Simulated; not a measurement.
# HgLa, r2SCAN: a self-consistent calculation at fixed positions

Program: an electronic-structure code (development build), plane waves with its own PAW datasets. The cell is a known structure type with other elements put in, at an estimated volume. It was generated, and needn't be a real material.

## Input

Lengths are in Å, energies in eV and positions fractional. Keys for the starting density, mixing and convergence are left out.

```yaml
crystal:
  lattice:
    - [4.023713, 0.0, 0.0]
    - [0.0, 4.023713, 0.0]
    - [0.0, 0.0, 4.023713]
  atoms:
    - { symbol: Hg, position: [0.5, 0.5, 0.5] }
    - { symbol: La, position: [0.0, 0.0, 0.0] }
kpoints:
  mp_grid: { grid: [5, 5, 5], shift: [0.0, 0.0, 0.0] }
magnetization:
  spin_polarized: false
scf:
  occupations: { method: tetrahedron }
  lower_state_search: "off"
hamiltonian:
  pseudopotentials: { kind: paw }
  xc: r2scan
basis:
  ecutwfc: 500
```

## Result

- Free energy: -20093.5537 eV per cell, -10046.7768 eV per atom (its zero depends on the PAW datasets)
- Valence electrons: 31
- k-points at the start of the run: 10
- Spin: not polarised

Electrons near each atom are the smooth valence density's integral over a sphere (radii in Å: Hg 1.40, La 1.40). The spheres may overlap, only waves up to 11 Å⁻¹ are summed, and the values aren't ionic charges.

| Atom | Electrons |
|---|---|
| Hg 1 | 18.61 |
| La 2 | 8.09 |

Long-wave Fourier components of the smooth valence density, as its integral over the cell times exp(-iG·r), in electrons:

| h k l | d, Å | Re | Im |
|---|---|---|---|
| 0 0 1 | 4.024 | -9.41 | 0.00 |
| 0 1 0 | 4.024 | -9.41 | 0.00 |
| 1 0 0 | 4.024 | -9.41 | 0.00 |
| 0 1 1 | 2.845 | 15.5 | 0.00 |
| 0 1 -1 | 2.845 | 15.5 | 0.00 |
| 1 0 1 | 2.845 | 15.5 | 0.00 |
| 1 0 -1 | 2.845 | 15.5 | 0.00 |
| 1 1 0 | 2.845 | 15.5 | 0.00 |
| 1 -1 0 | 2.845 | 15.5 | 0.00 |
| 1 1 1 | 2.323 | -7.09 | 0.00 |
| 1 1 -1 | 2.323 | -7.09 | 0.00 |
| 1 -1 1 | 2.323 | -7.09 | 0.00 |
| 1 -1 -1 | 2.323 | -7.09 | 0.00 |
| 0 0 2 | 2.012 | 9.24 | 0.00 |

This state isn't known to be the ground state.
